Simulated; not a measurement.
# Se8P2Cu6, BLYP +U: a self-consistent calculation at fixed positions

Program: an electronic-structure code (development build), plane waves with its own PAW datasets. The cell is strained, with displaced atoms. It was generated, and needn't be a real material.

## Input

Lengths are in Å, energies in eV and positions fractional. Keys for the starting density, mixing and convergence are left out.

```yaml
crystal:
  lattice:
    - [7.573216, 0.046208, 0.120525]
    - [0.040021, 6.797482, -0.062016]
    - [0.100012, -0.059416, 6.482597]
  atoms:
    - { symbol: Se, position: [0.495814, 0.66585, 0.632929], spin: 0.0 }
    - { symbol: Se, position: [0.021422, 0.31056, 0.14641], spin: 0.0 }
    - { symbol: P, position: [0.512265, 0.675017, 0.980199], spin: 0.0 }
    - { symbol: P, position: [0.995016, 0.32286, 0.493427], spin: 0.0 }
    - { symbol: Se, position: [0.507718, 0.382943, 0.105359], spin: 0.0 }
    - { symbol: Se, position: [0.004166, 0.626968, 0.588348], spin: 0.0 }
    - { symbol: Cu, position: [0.284888, 0.180841, 0.9969], spin: 1.0 }
    - { symbol: Cu, position: [0.262266, 0.802547, 0.496517], spin: 1.0 }
    - { symbol: Cu, position: [0.74963, 0.177612, 0.983733], spin: 1.0 }
    - { symbol: Cu, position: [0.784703, 0.816353, 0.473422], spin: 1.0 }
    - { symbol: Se, position: [0.247011, 0.169573, 0.630923], spin: 0.0 }
    - { symbol: Se, position: [0.256245, 0.83356, 0.108889], spin: 0.0 }
    - { symbol: Se, position: [0.752011, 0.174071, 0.6113], spin: 0.0 }
    - { symbol: Se, position: [0.739775, 0.820648, 0.113172], spin: 0.0 }
    - { symbol: Cu, position: [0.497064, 0.336079, 0.500896], spin: 1.0 }
    - { symbol: Cu, position: [0.020925, 0.656428, 0.010811], spin: 1.0 }
kpoints:
  mp_grid: { grid: [3, 3, 3], shift: [0.0, 0.5, 0.0] }
magnetization:
  spin_polarized: true
scf:
  occupations: { method: fermi_dirac }
  lower_state_search: "off"
hamiltonian:
  pseudopotentials: { kind: paw }
  xc: blyp
  hubbard:
    projectors: all-electron-ortho-atomic
    sites: [{ species: Cu, l: d, u_eff: 3.48 }]
basis:
  ecutwfc: 420
```

## Result

- Free energy: -85165.4562 eV per cell, -5322.8410 eV per atom (its zero depends on the PAW datasets)
- Energy extrapolated to zero smearing: -85165.4515 eV per cell
- Valence electrons: 252
- k-points at the start of the run: 14
- Spin: collinear, with every site's spin moment under 0.01 μB

Electrons near each atom are the smooth valence density's integral over a sphere (radii in Å: Se 1.40, P 1.39, Cu 1.40). The spheres may overlap, only waves up to 11 Å⁻¹ are summed, and the values aren't ionic charges.

| Atom | Electrons |
|---|---|
| Se 1 | 15.31 |
| Se 2 | 15.22 |
| P 3 | 4.99 |
| P 4 | 4.95 |
| Se 5 | 15.33 |
| Se 6 | 15.36 |
| Cu 7 | 18.76 |
| Cu 8 | 18.72 |
| Cu 9 | 18.53 |
| Cu 10 | 18.67 |
| Se 11 | 15.14 |
| Se 12 | 15.18 |
| Se 13 | 15.23 |
| Se 14 | 15.25 |
| Cu 15 | 18.67 |
| Cu 16 | 18.56 |

Long-wave Fourier components of the smooth valence density, as the integral over the cell of the density times exp(-iG·r), in electrons:

| h k l | d, Å | Re | Im |
|---|---|---|---|
| 1 0 0 | 7.570 | -2.78 | -4.30 |
| 0 1 0 | 6.796 | -0.78 | 0.28 |
| 0 0 1 | 6.479 | -0.47 | -2.70 |
| 1 1 0 | 5.089 | 2.46 | 23.6 |
| 1 -1 0 | 5.026 | -0.60 | -19.1 |
| 1 0 1 | 5.001 | 16.7 | -8.85 |
| 1 0 -1 | 4.848 | 13.3 | 4.19 |
| 0 1 -1 | 4.734 | -4.02 | -23.8 |
| 0 1 1 | 4.647 | 11.4 | -21.9 |
| 1 -1 1 | 4.040 | -8.29 | -5.32 |
| 1 1 1 | 4.016 | -10.6 | 1.66 |
| 1 1 -1 | 3.988 | -12.4 | -5.00 |
| 1 -1 -1 | 3.906 | -9.30 | 4.41 |
| 2 0 0 | 3.785 | -25.0 | 6.88 |

This state isn't known to be the ground state.
